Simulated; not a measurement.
# Cu4Nd4Si4, PBE: a self-consistent calculation at fixed positions

Program: an electronic-structure code (development build), plane waves with its own PAW datasets. The cell is disordered. It was generated, and needn't be a real material.

## Input

Lengths are in Å, energies in eV and positions fractional. Keys for the starting density, mixing and convergence are left out.

```yaml
crystal:
  lattice:
    - [5.980483, 0.503824, -0.759269]
    - [-0.306389, 6.103223, 0.826122]
    - [0.13673, -0.051797, 6.64649]
  atoms:
    - { symbol: Cu, position: [0.830911, 0.795061, 0.819811] }
    - { symbol: Cu, position: [0.426123, 0.427819, 0.12101] }
    - { symbol: Cu, position: [0.993086, 0.541909, 0.276823] }
    - { symbol: Cu, position: [0.717803, 0.266598, 0.39531] }
    - { symbol: Nd, position: [0.087984, 0.109379, 0.176903] }
    - { symbol: Nd, position: [0.170912, 0.424593, 0.695861] }
    - { symbol: Nd, position: [0.688646, 0.2829, 0.824329] }
    - { symbol: Nd, position: [0.371851, 0.857143, 0.880179] }
    - { symbol: Si, position: [0.337896, 0.723872, 0.292834] }
    - { symbol: Si, position: [0.695533, 0.801663, 0.209931] }
    - { symbol: Si, position: [0.636395, 0.655257, 0.527633] }
    - { symbol: Si, position: [0.044034, 0.917152, 0.558244] }
kpoints:
  mp_grid: { grid: [3, 3, 3], shift: [0.0, 0.0, 0.0] }
magnetization:
  spin_polarized: false
scf:
  occupations: { method: fermi_dirac }
  lower_state_search: "off"
hamiltonian:
  pseudopotentials: { kind: paw }
  xc: pbe
basis:
  ecutwfc: 420
```

## Result

- Free energy: -58360.5557 eV per cell, -4863.3796 eV per atom (its zero depends on the PAW datasets)
- Energy extrapolated to zero smearing: -58359.5002 eV per cell
- Valence electrons: 148
- k-points at the start of the run: 14
- Spin: not polarised

Electrons near each atom are the smooth valence density's integral over a sphere (radii in Å: Cu 1.40, Nd 1.40, Si 1.40). The spheres may overlap, only waves up to 11 Å⁻¹ are summed, and the values aren't ionic charges.

| Atom | Electrons |
|---|---|
| Cu 1 | 18.58 |
| Cu 2 | 18.59 |
| Cu 3 | 18.61 |
| Cu 4 | 18.38 |
| Nd 5 | 11.71 |
| Nd 6 | 11.62 |
| Nd 7 | 11.69 |
| Nd 8 | 11.74 |
| Si 9 | 3.75 |
| Si 10 | 3.54 |
| Si 11 | 3.62 |
| Si 12 | 3.32 |

Long-wave Fourier components of the smooth valence density, as its integral over the cell times exp(-iG·r), in electrons:

| h k l | d, Å | Re | Im |
|---|---|---|---|
| 0 0 1 | 6.557 | 12.4 | -10.1 |
| 0 1 0 | 6.115 | -25.0 | -8.63 |
| 1 0 0 | 6.013 | 8.12 | 13.7 |
| 0 1 1 | 4.787 | -15.2 | 30.2 |
| 1 0 -1 | 4.693 | -5.28 | -7.75 |
| 1 1 0 | 4.354 | 6.06 | 16.4 |
| 1 -1 0 | 4.224 | -3.09 | -5.88 |
| 0 1 -1 | 4.212 | 24.1 | -8.24 |
| 1 0 1 | 4.209 | -19.3 | -17.5 |
| 1 -1 -1 | 3.851 | 29.9 | -8.04 |
| 1 1 1 | 3.647 | -6.53 | -7.84 |
| 1 1 -1 | 3.607 | 2.80 | 14.5 |
| 1 -1 1 | 3.312 | 19.8 | 10.1 |
| 0 0 2 | 3.278 | -33.3 | 17.6 |

This state isn't known to be the ground state.
